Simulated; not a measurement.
# Na2Se, PBE: a self-consistent calculation at fixed positions

Program: an electronic-structure code (development build), plane waves with its own PAW datasets. The cell is strained, with displaced atoms. It was generated, and needn't be a real material.

## Input

Lengths are in Å, energies in eV and positions fractional. Keys for the starting density, mixing and convergence are left out.

```yaml
crystal:
  lattice:
    - [-0.002628, 3.378534, 3.423733]
    - [3.418445, -0.005379, 3.426484]
    - [3.408287, 3.371127, 0.00478]
  atoms:
    - { symbol: Na, position: [0.246674, 0.297144, 0.246522] }
    - { symbol: Na, position: [0.78132, 0.724204, 0.71179] }
    - { symbol: Se, position: [0.969106, 0.020375, 0.036967] }
kpoints:
  mp_grid: { grid: [5, 5, 5], shift: [0.5, 0.5, 0.0] }
magnetization:
  spin_polarized: false
scf:
  occupations: { method: fermi_dirac }
  lower_state_search: "off"
hamiltonian:
  pseudopotentials: { kind: paw }
  xc: pbe
basis:
  ecutwfc: 420
```

## Result

- Free energy: -8444.9355 eV per cell, -2814.9785 eV per atom (its zero depends on the PAW datasets)
- Energy extrapolated to zero smearing: -8444.9355 eV per cell
- Valence electrons: 34
- k-points at the start of the run: 63
- Spin: not polarised

Electrons near each atom are the smooth valence density's integral over a sphere (radii in Å: Na 1.40, Se 1.40). The spheres may overlap, only waves up to 11 Å⁻¹ are summed, and the values aren't ionic charges.

| Atom | Electrons |
|---|---|
| Na 1 | 8.28 |
| Na 2 | 8.34 |
| Se 3 | 15.08 |

Long-wave Fourier components of the smooth valence density, as its integral over the cell times exp(-iG·r), in electrons:

| h k l | d, Å | Re | Im |
|---|---|---|---|
| 0 1 0 | 3.939 | 9.41 | -1.42 |
| 1 0 0 | 3.934 | 14.1 | 2.34 |
| 1 1 1 | 3.930 | 15.9 | -2.20 |
| 0 0 1 | 3.923 | 10.9 | -3.17 |
| 1 1 0 | 3.423 | -1.85 | 2.93 |
| 0 1 1 | 3.415 | -2.05 | -5.03 |
| 1 0 1 | 3.377 | -2.13 | -1.05 |
| 1 2 1 | 2.420 | 19.6 | -3.65 |
| 1 0 -1 | 2.415 | 19.8 | 1.25 |
| 1 -1 0 | 2.406 | 20.0 | 2.66 |
| 2 1 1 | 2.405 | 21.0 | -1.08 |
| 0 1 -1 | 2.403 | 20.7 | -1.39 |
| 1 1 2 | 2.397 | 19.7 | -2.34 |
| 1 2 0 | 2.063 | 11.5 | -1.30 |

This state isn't known to be the ground state.
